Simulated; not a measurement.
# Pr2Zn2, PBE: a self-consistent calculation at fixed positions

Program: an electronic-structure code (development build), plane waves with its own PAW datasets. The cell is a known structure type with other elements put in, at an estimated volume. It was generated, and needn't be a real material.

## Input

Lengths are in Å, energies in eV and positions fractional. Keys for the starting density, mixing and convergence are left out.

```yaml
crystal:
  lattice:
    - [3.67168846, 0.0, 3.67168846]
    - [0.0, 3.67168846, 0.0]
    - [3.67168846, 0.0, -3.67168846]
  atoms:
    - { symbol: Pr, position: [0.0, 0.0, 0.0], spin: 2.0 }
    - { symbol: Pr, position: [0.5, 0.0, 0.5], spin: 2.0 }
    - { symbol: Zn, position: [0.0, 0.5, 0.5] }
    - { symbol: Zn, position: [0.5, 0.5, 0.0] }
kpoints:
  mp_grid: { grid: [4, 5, 4], shift: [0.0, 0.0, 0.0] }
magnetization:
  spin_polarized: true
scf:
  occupations: { method: fermi_dirac }
hamiltonian:
  pseudopotentials: { kind: paw }
  xc: pbe
basis:
  ecutwfc: 420
```

## Result

- Free energy: -20508.3969 eV per cell, -5127.0992 eV per atom (its zero depends on the PAW datasets)
- Energy extrapolated to zero smearing: -20508.1784 eV per cell
- Valence electrons: 50
- k-points at the start of the run: 42 (the crystal's symmetry wasn't imposed)
- Spin: collinear
- Total spin moment of the cell: about 5.3 μB

Electrons near each atom are the smooth valence density's integral over a sphere (radii in Å: Pr 1.40, Zn 1.40). The spheres may overlap, only waves up to 11 Å⁻¹ are summed, and the values aren't ionic charges. The spin moments are the program's own, from other spheres that don't overlap.

| Atom | Electrons | Spin moment, μB |
|---|---|---|
| Pr 1 | 10.44 | 2.31 |
| Pr 2 | 10.44 | 2.31 |
| Zn 3 | 11.25 | 0.06 |
| Zn 4 | 11.25 | 0.06 |

Long-wave Fourier components of the smooth valence density, as its integral over the cell times exp(-iG·r), in electrons:

| h k l | d, Å | Re | Im |
|---|---|---|---|
| 0 1 0 | 3.672 | -4.38 | 0.00 |
| 1 0 1 | 3.672 | -4.37 | 0.00 |
| 1 0 -1 | 3.672 | -4.37 | 0.00 |
| 0 0 2 | 2.596 | 24.3 | 0.00 |
| 1 1 1 | 2.596 | 24.3 | 0.00 |
| 1 1 -1 | 2.596 | 24.3 | 0.00 |
| 1 -1 1 | 2.596 | 24.3 | 0.00 |
| 1 -1 -1 | 2.596 | 24.3 | 0.00 |
| 2 0 0 | 2.596 | 24.3 | 0.00 |
| 0 1 2 | 2.120 | -7.27 | 0.00 |
| 0 1 -2 | 2.120 | -7.27 | 0.00 |
| 2 1 0 | 2.120 | -7.28 | 0.00 |
| 2 -1 0 | 2.120 | -7.28 | 0.00 |
| 0 2 0 | 1.836 | 15.5 | 0.00 |

This state isn't known to be the ground state. An open f shell has many self-consistent states, and a run often ends in a higher one.
